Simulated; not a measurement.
# IrScBa2O6, PBE +U: a self-consistent calculation at fixed positions

Program: an electronic-structure code (development build), plane waves with its own PAW datasets. The cell is a known structure type with other elements put in, at an estimated volume. It was generated, and needn't be a real material.

## Input

Lengths are in Å, energies in eV and positions fractional. Keys for the starting density, mixing and convergence are left out.

```yaml
crystal:
  lattice:
    - [0.0, 4.11227885, 4.11227885]
    - [4.11227885, 0.0, 4.11227885]
    - [4.11227885, 4.11227885, 0.0]
  atoms:
    - { symbol: Ir, position: [0.0, 0.0, 0.0], spin: 4.0 }
    - { symbol: Sc, position: [0.5, 0.5, 0.5] }
    - { symbol: Ba, position: [0.25, 0.25, 0.25] }
    - { symbol: Ba, position: [0.75, 0.75, 0.75] }
    - { symbol: O, position: [0.757764621, 0.242235379, 0.242235379] }
    - { symbol: O, position: [0.242235379, 0.757764621, 0.757764621] }
    - { symbol: O, position: [0.242235379, 0.757764621, 0.242235379] }
    - { symbol: O, position: [0.757764621, 0.242235379, 0.757764621] }
    - { symbol: O, position: [0.242235379, 0.242235379, 0.757764621] }
    - { symbol: O, position: [0.757764621, 0.757764621, 0.242235379] }
kpoints:
  mp_grid: { grid: [4, 4, 4], shift: [0.0, 0.0, 0.0] }
magnetization:
  spin_polarized: true
scf:
  occupations: { method: fermi_dirac, width: 0.0279 }
hamiltonian:
  pseudopotentials: { kind: paw }
  xc: pbe
  hubbard:
    projectors: all-electron-ortho-atomic
    sites: [{ species: Ir, l: d, u_eff: 2.39 }]
basis:
  ecutwfc: 420
```

## Result

- Free energy: -29381.8034 eV per cell, -2938.1803 eV per atom (its zero depends on the PAW datasets)
- Energy extrapolated to zero smearing: -29381.7988 eV per cell
- Valence electrons: 84
- k-points at the start of the run: 8
- Spin: collinear
- Total spin moment of the cell: about 2.0 μB

Electrons near each atom are the smooth valence density's integral over a sphere (radii in Å: Ir 1.40, Sc 1.40, Ba 1.40, O 0.95). The spheres may overlap, only waves up to 11 Å⁻¹ are summed, and the values aren't ionic charges. The spin moments are the program's own, from other spheres that don't overlap.

| Atom | Electrons | Spin moment, μB |
|---|---|---|
| Ir 1 | 16.48 | 0.76 |
| Sc 2 | 10.00 | -0.02 |
| Ba 3 | 7.39 | 0.01 |
| Ba 4 | 7.39 | 0.01 |
| O 5 | 5.68 | 0.14 |
| O 6 | 5.68 | 0.14 |
| O 7 | 5.68 | 0.14 |
| O 8 | 5.68 | 0.14 |
| O 9 | 5.68 | 0.14 |
| O 10 | 5.68 | 0.14 |

Eigenvalues of the Hubbard occupation matrices (spin up; spin down):

- Ir 1 5d: 0.48 0.48 0.99 0.99 0.99; 0.46 0.46 0.68 0.68 0.68

Long-wave Fourier components of the smooth valence density, as its integral over the cell times exp(-iG·r), in electrons:

| h k l | d, Å | Re | Im |
|---|---|---|---|
| 0 0 1 | 4.748 | 6.41 | 0.00 |
| 0 1 0 | 4.748 | 6.41 | 0.00 |
| 1 0 0 | 4.748 | 6.41 | 0.00 |
| 1 1 1 | 4.748 | 6.41 | 0.00 |
| 0 1 1 | 4.112 | 19.7 | 0.00 |
| 1 0 1 | 4.112 | 19.7 | 0.00 |
| 1 1 0 | 4.112 | 19.7 | 0.00 |
| 0 1 -1 | 2.908 | 13.2 | 0.00 |
| 1 0 -1 | 2.908 | 13.2 | 0.00 |
| 1 1 2 | 2.908 | 13.2 | 0.00 |
| 1 2 1 | 2.908 | 13.2 | 0.00 |
| 1 -1 0 | 2.908 | 13.2 | 0.00 |
| 2 1 1 | 2.908 | 13.2 | 0.00 |
| 0 1 2 | 2.480 | 2.26 | 0.00 |

This state isn't known to be the ground state.
